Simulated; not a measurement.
# O6Ti2B2, r2SCAN: a self-consistent calculation at fixed positions

Program: an electronic-structure code (development build), plane waves with its own PAW datasets. The cell is a slab in vacuum. It was generated, and needn't be a real material.

## Input

Lengths are in Å, energies in eV and positions fractional. Keys for the starting density, mixing and convergence are left out.

```yaml
crystal:
  lattice:
    - [4.6741, 0.0, 0.0]
    - [2.312153, -4.142145, 0.0]
    - [0.0, 0.0, 20.95304692]
  atoms:
    - { symbol: O, position: [0.177394, 0.930518, 0.40566892] }
    - { symbol: O, position: [0.895664, 0.504726, 0.40899311] }
    - { symbol: O, position: [0.496211, 0.197223, 0.41416635] }
    - { symbol: O, position: [0.480277, 0.900945, 0.52731649] }
    - { symbol: O, position: [0.756141, 0.271331, 0.53248973] }
    - { symbol: O, position: [0.190311, 0.593219, 0.52704256] }
    - { symbol: Ti, position: [0.827328, 0.887554, 0.47436045] }
    - { symbol: Ti, position: [0.118594, 0.246366, 0.59433108] }
    - { symbol: B, position: [0.195137, 0.197363, 0.42007776] }
    - { symbol: B, position: [0.48431, 0.555153, 0.52996675] }
kpoints:
  mp_grid: { grid: [5, 4, 1], shift: [0.0, 0.5, 0.0] }
magnetization:
  spin_polarized: false
scf:
  occupations: { method: fermi_dirac }
  lower_state_search: "off"
hamiltonian:
  pseudopotentials: { kind: paw }
  xc: r2scan
efield:
  axis: 3
  dipole_correction: true
  amplitude: 0.062
basis:
  ecutwfc: 500
```

## Result

- Free energy: -8735.7967 eV per cell, -873.5797 eV per atom (its zero depends on the PAW datasets)
- Energy extrapolated to zero smearing: -8735.6366 eV per cell
- Valence electrons: 66
- k-points at the start of the run: 10
- Spin: not polarised

Electrons near each atom are the smooth valence density's integral over a sphere (radii in Å: O 0.95, Ti 1.40, B 1.15). The spheres may overlap, only waves up to 11 Å⁻¹ are summed, and the values aren't ionic charges.

| Atom | Electrons |
|---|---|
| O 1 | 5.76 |
| O 2 | 5.65 |
| O 3 | 5.76 |
| O 4 | 5.76 |
| O 5 | 5.96 |
| O 6 | 6.01 |
| Ti 7 | 11.31 |
| Ti 8 | 10.51 |
| B 9 | 4.99 |
| B 10 | 5.11 |

Long-wave Fourier components of the smooth valence density, as its integral over the cell times exp(-iG·r), in electrons:

| h k l | d, Å | Re | Im |
|---|---|---|---|
| 0 0 1 | 20.953 | -59.6 | -2.71 |
| 0 0 2 | 10.476 | 42.7 | 4.34 |
| 0 0 3 | 6.984 | -21.6 | -3.92 |
| 0 0 4 | 5.238 | 3.06 | 1.08 |
| 0 0 5 | 4.191 | 8.30 | 3.46 |
| 0 1 0 | 4.142 | 6.16 | -5.82 |
| 1 0 0 | 4.081 | 7.38 | -1.91 |
| 0 1 1 | 4.064 | -2.12 | 1.63 |
| 0 1 -1 | 4.064 | -9.40 | 6.23 |
| 1 1 0 | 4.060 | -6.80 | -0.28 |
| 1 0 1 | 4.006 | -3.21 | 1.48 |
| 1 0 -1 | 4.006 | -8.64 | -0.41 |
| 1 1 1 | 3.986 | 8.96 | -1.63 |
| 1 1 -1 | 3.986 | 2.04 | -0.71 |

This state isn't known to be the ground state.
